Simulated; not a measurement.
# Ba2CuBrO2, r2SCAN: a self-consistent calculation at fixed positions

Program: an electronic-structure code (development build), plane waves with its own PAW datasets. The cell is strained, with displaced atoms. It was generated, and needn't be a real material.

## Input

Lengths are in Å, energies in eV and positions fractional. Keys for the starting density, mixing and convergence are left out.

```yaml
crystal:
  lattice:
    - [4.195016, 0.055096, -0.005846]
    - [-2.049794, 3.678882, 0.012038]
    - [-2.094993, 1.232037, 9.77073]
  atoms:
    - { symbol: Ba, position: [0.750745, 0.257159, 0.246447] }
    - { symbol: Ba, position: [0.254986, 0.765745, 0.757234] }
    - { symbol: Cu, position: [0.50311, 0.49572, 0.501907] }
    - { symbol: Br, position: [0.999557, 0.001962, 0.997407] }
    - { symbol: O, position: [0.424682, 0.550073, 0.311566] }
    - { symbol: O, position: [0.560248, 0.446885, 0.679934] }
kpoints:
  mp_grid: { grid: [5, 5, 2], shift: [0.0, 0.5, 0.0] }
magnetization:
  spin_polarized: true
scf:
  occupations: { method: gaussian, width: 0.1322 }
hamiltonian:
  pseudopotentials: { kind: paw }
  xc: r2scan
total_charge: 1
basis:
  ecutwfc: 500
```

## Result

- Free energy: -22504.2710 eV per cell, -3750.7118 eV per atom (its zero depends on the PAW datasets)
- Energy extrapolated to zero smearing: -22504.2601 eV per cell
- Valence electrons: 57
- k-points at the start of the run: 26
- Spin: collinear
- Total spin moment of the cell: about -1.0 μB

Electrons near each atom are the smooth valence density's integral over a sphere (radii in Å: Ba 1.40, Cu 1.40, Br 1.40, O 0.95). The spheres may overlap, only waves up to 11 Å⁻¹ are summed, and the values aren't ionic charges. The spin moments are the program's own, from other spheres that don't overlap.

| Atom | Electrons | Spin moment, μB |
|---|---|---|
| Ba 1 | 7.34 | -0.01 |
| Ba 2 | 7.33 | -0.01 |
| Cu 3 | 19.08 | -0.41 |
| Br 4 | 6.09 | -0.03 |
| O 5 | 5.61 | -0.26 |
| O 6 | 5.67 | -0.24 |

Long-wave Fourier components of the smooth valence density, as its integral over the cell times exp(-iG·r), in electrons:

| h k l | d, Å | Re | Im |
|---|---|---|---|
| 0 0 1 | 9.765 | -15.9 | 0.18 |
| 0 0 2 | 4.882 | 1.93 | -0.34 |
| 0 1 0 | 3.674 | -21.0 | -0.58 |
| 1 0 0 | 3.662 | -21.0 | -0.12 |
| 0 1 1 | 3.596 | 16.9 | 1.25 |
| 1 -1 -1 | 3.585 | -21.4 | 0.40 |
| 1 0 -1 | 3.579 | 17.7 | 0.04 |
| 1 -1 0 | 3.501 | 17.5 | -0.85 |
| 0 1 -1 | 3.300 | 27.4 | -0.01 |
| 1 0 1 | 3.296 | 26.4 | -0.65 |
| 0 0 3 | 3.255 | -3.33 | 1.47 |
| 1 -1 -2 | 3.244 | 26.2 | 0.20 |
| 0 1 2 | 3.139 | -8.46 | 0.33 |
| 1 0 -2 | 3.123 | -9.05 | -0.18 |

This state isn't known to be the ground state.
